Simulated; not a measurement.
# Pb4Ge2S6, PBE: a self-consistent calculation at fixed positions

Program: an electronic-structure code (development build), plane waves with its own PAW datasets. The cell is a known structure type with other elements put in, at an estimated volume. It was generated, and needn't be a real material.

## Input

Lengths are in Å, energies in eV and positions fractional. Keys for the starting density, mixing and convergence are left out.

```yaml
crystal:
  lattice:
    - [7.110791, 0.0, 0.0]
    - [3.555396, -6.229491, 0.0]
    - [2.25777, 0.0, -6.743063]
  atoms:
    - { symbol: Pb, position: [0.91333, 0.17314, 0.50006] }
    - { symbol: Pb, position: [0.08647, 0.82686, 6.0e-05] }
    - { symbol: Pb, position: [0.26812, 0.49354, 0.49537] }
    - { symbol: Pb, position: [0.76166, 0.50646, 0.99537] }
    - { symbol: Ge, position: [0.61403, 0.82826, 0.47698] }
    - { symbol: Ge, position: [0.44229, 0.17174, 0.97698] }
    - { symbol: S, position: [0.3054, 0.1622, 0.35999] }
    - { symbol: S, position: [0.4676, 0.8378, 0.85999] }
    - { symbol: S, position: [0.63438, 0.50884, 0.36828] }
    - { symbol: S, position: [0.14322, 0.49116, 0.86828] }
    - { symbol: S, position: [0.9764, 0.8315, 0.37532] }
    - { symbol: S, position: [0.8079, 0.1685, 0.87532] }
kpoints:
  mp_grid: { grid: [3, 3, 3], shift: [0.0, 0.0, 0.5] }
magnetization:
  spin_polarized: false
scf:
  occupations: { method: fermi_dirac }
  lower_state_search: "off"
hamiltonian:
  pseudopotentials: { kind: paw }
  xc: pbe
basis:
  ecutwfc: 420
```

## Result

- Free energy: -61624.5023 eV per cell, -5135.3752 eV per atom (its zero depends on the PAW datasets)
- Energy extrapolated to zero smearing: -61624.4327 eV per cell
- Valence electrons: 120
- k-points at the start of the run: 10
- Spin: not polarised

Electrons near each atom are the smooth valence density's integral over a sphere (radii in Å: Pb 1.40, Ge 1.40, S 1.32). The spheres may overlap, only waves up to 11 Å⁻¹ are summed, and the values aren't ionic charges.

| Atom | Electrons |
|---|---|
| Pb 1 | 12.19 |
| Pb 2 | 12.19 |
| Pb 3 | 12.20 |
| Pb 4 | 12.20 |
| Ge 5 | 12.72 |
| Ge 6 | 12.72 |
| S 7 | 5.39 |
| S 8 | 5.39 |
| S 9 | 5.54 |
| S 10 | 5.54 |
| S 11 | 5.53 |
| S 12 | 5.53 |

Long-wave Fourier components of the smooth valence density, as its integral over the cell times exp(-iG·r), in electrons:

| h k l | d, Å | Re | Im |
|---|---|---|---|
| 0 1 0 | 6.229 | -0.55 | 0.00 |
| 1 0 0 | 5.930 | -1.75 | 3.30 |
| 1 1 0 | 5.930 | -1.75 | 3.30 |
| 1 0 1 | 5.237 | 1.09 | -1.77 |
| 1 1 1 | 5.237 | -1.09 | 1.77 |
| 0 1 1 | 4.576 | 2.92 | -1.99 |
| 0 1 -1 | 4.576 | -2.92 | -1.99 |
| 1 0 -1 | 3.941 | -1.19 | -1.77 |
| 1 1 -1 | 3.941 | 1.19 | 1.77 |
| 1 2 0 | 3.536 | 1.09 | -0.17 |
| 1 -1 0 | 3.536 | 1.09 | -0.17 |
| 0 0 2 | 3.372 | 51.2 | 25.9 |
| 2 1 0 | 3.371 | 55.5 | 8.76 |
| 1 2 1 | 3.371 | 20.9 | 52.7 |

This state isn't known to be the ground state.
